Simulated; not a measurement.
# K2S4Cr2, r2SCAN +U: a self-consistent calculation at fixed positions

Program: an electronic-structure code (development build), plane waves with its own PAW datasets. The cell is a known structure type with other elements put in, at an estimated volume. It was generated, and needn't be a real material.

## Input

Lengths are in Å, energies in eV and positions fractional. Keys for the starting density, mixing and convergence are left out.

```yaml
crystal:
  lattice:
    - [1.76977228, 1.02178045, 8.23321917]
    - [-1.76977127, 3.06534136, 0.0]
    - [5.30931481, -1.02178045, -8.23321917]
  atoms:
    - { symbol: K, position: [0.0, 0.5, 0.5] }
    - { symbol: K, position: [0.5, 0.5, 0.0] }
    - { symbol: S, position: [0.028, 0.736, 0.236] }
    - { symbol: S, position: [0.528, 0.736, 0.736] }
    - { symbol: S, position: [0.472, 0.264, 0.264] }
    - { symbol: S, position: [0.972, 0.264, 0.764] }
    - { symbol: Cr, position: [0.0, 0.0, 0.0] }
    - { symbol: Cr, position: [0.5, 0.0, 0.5] }
kpoints:
  mp_grid: { grid: [4, 6, 3], shift: [0.0, 0.0, 0.0] }
magnetization:
  spin_polarized: true
scf:
  occupations: { method: methfessel_paxton, width: 0.0965 }
hamiltonian:
  pseudopotentials: { kind: paw }
  xc: r2scan
  hubbard: { projectors: atomic, sites: [{ species: Cr, l: d, u_eff: 3.11 }] }
basis:
  ecutwfc: 500
```

## Result

- Free energy: -13477.1828 eV per cell, -1684.6479 eV per atom (its zero depends on the PAW datasets)
- Energy extrapolated to zero smearing: -13477.1836 eV per cell
- Valence electrons: 70
- k-points at the start of the run: 38 (the crystal's symmetry wasn't imposed)
- Spin: collinear
- Total spin moment of the cell: about 6.0 μB

Electrons near each atom are the smooth valence density's integral over a sphere (radii in Å: K 1.40, S 1.32, Cr 1.40). The spheres may overlap, only waves up to 11 Å⁻¹ are summed, and the values aren't ionic charges. The spin moments are the program's own, from other spheres that don't overlap.

| Atom | Electrons | Spin moment, μB |
|---|---|---|
| K 1 | 7.86 | -0.01 |
| K 2 | 7.86 | -0.01 |
| S 3 | 5.26 | -0.35 |
| S 4 | 5.26 | -0.35 |
| S 5 | 5.26 | -0.35 |
| S 6 | 5.26 | -0.35 |
| Cr 7 | 12.76 | 3.53 |
| Cr 8 | 12.76 | 3.53 |

Long-wave Fourier components of the smooth valence density, as its integral over the cell times exp(-iG·r), in electrons:

| h k l | d, Å | Re | Im |
|---|---|---|---|
| 1 0 -1 | 8.233 | 15.7 | 0.00 |
| 2 0 -2 | 4.117 | 20.4 | 0.00 |
| 0 1 0 | 3.042 | 7.58 | 0.00 |
| 1 0 1 | 3.042 | 7.58 | 0.00 |
| 0 1 -2 | 3.042 | 7.58 | 0.00 |
| 1 1 -1 | 2.975 | 18.3 | 0.00 |
| 0 0 2 | 2.975 | 18.3 | 0.00 |
| 1 -1 1 | 2.975 | 18.3 | 0.00 |
| 1 -1 -1 | 2.746 | 35.2 | 0.00 |
| 2 0 0 | 2.746 | 35.2 | 0.00 |
| 1 1 -3 | 2.746 | 35.2 | 0.00 |
| 3 0 -3 | 2.744 | 2.15 | 0.00 |
| 2 1 -2 | 2.605 | 4.83 | 0.00 |
| 1 0 -3 | 2.605 | 4.83 | 0.00 |

This state isn't known to be the ground state.
